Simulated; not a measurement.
# WC, PBE: a self-consistent calculation at fixed positions

Program: an electronic-structure code (development build), plane waves with its own PAW datasets. The cell matches entry 2102253 of the Crystallography Open Database, at 0.982 times its volume per atom.

## Input

Lengths are in Å, energies in eV and positions fractional. Keys for the starting density, mixing and convergence are left out.

```yaml
crystal:
  lattice:
    - [2.881481, 0.0, 0.0]
    - [-1.440741, 2.495438, 0.0]
    - [0.0, 0.0, 2.813296]
  atoms:
    - { symbol: W, position: [0.0, 0.0, 0.0] }
    - { symbol: C, position: [0.66667, 0.33333, 0.5] }
kpoints:
  mp_grid: { grid: [7, 7, 6], shift: [0.0, 0.0, 0.5] }
magnetization:
  spin_polarized: false
scf:
  occupations: { method: fermi_dirac }
  lower_state_search: "off"
hamiltonian:
  pseudopotentials: { kind: paw }
  xc: pbe
basis:
  ecutwfc: 420
```

## Result

- Free energy: -10636.0253 eV per cell, -5318.0127 eV per atom (its zero depends on the PAW datasets)
- Energy extrapolated to zero smearing: -10636.0196 eV per cell
- Valence electrons: 18
- k-points at the start of the run: 24
- Spin: not polarised

Electrons near each atom are the smooth valence density's integral over a sphere (radii in Å: W 1.40, C 1.06). The spheres may overlap, only waves up to 11 Å⁻¹ are summed, and the values aren't ionic charges.

| Atom | Electrons |
|---|---|
| W 1 | 13.10 |
| C 2 | 4.15 |

Long-wave Fourier components of the smooth valence density, as its integral over the cell times exp(-iG·r), in electrons:

| h k l | d, Å | Re | Im |
|---|---|---|---|
| 0 0 1 | 2.813 | 4.57 | 0.00 |
| 0 1 0 | 2.495 | 4.79 | -1.61 |
| 1 0 0 | 2.495 | 4.79 | 1.61 |
| 1 -1 0 | 2.495 | 4.79 | -1.61 |
| 0 1 1 | 1.867 | 3.84 | 0.91 |
| 0 1 -1 | 1.867 | 3.84 | 0.91 |
| 1 0 1 | 1.867 | 3.84 | -0.91 |
| 1 0 -1 | 1.867 | 3.84 | -0.91 |
| 1 -1 1 | 1.867 | 3.84 | 0.91 |
| 1 -1 -1 | 1.867 | 3.84 | 0.91 |
| 1 1 0 | 1.441 | 1.99 | 0.00 |
| 1 -2 0 | 1.441 | 1.99 | 0.00 |
| 2 -1 0 | 1.441 | 1.99 | 0.00 |
| 0 0 2 | 1.407 | 1.80 | 0.00 |

This state isn't known to be the ground state.
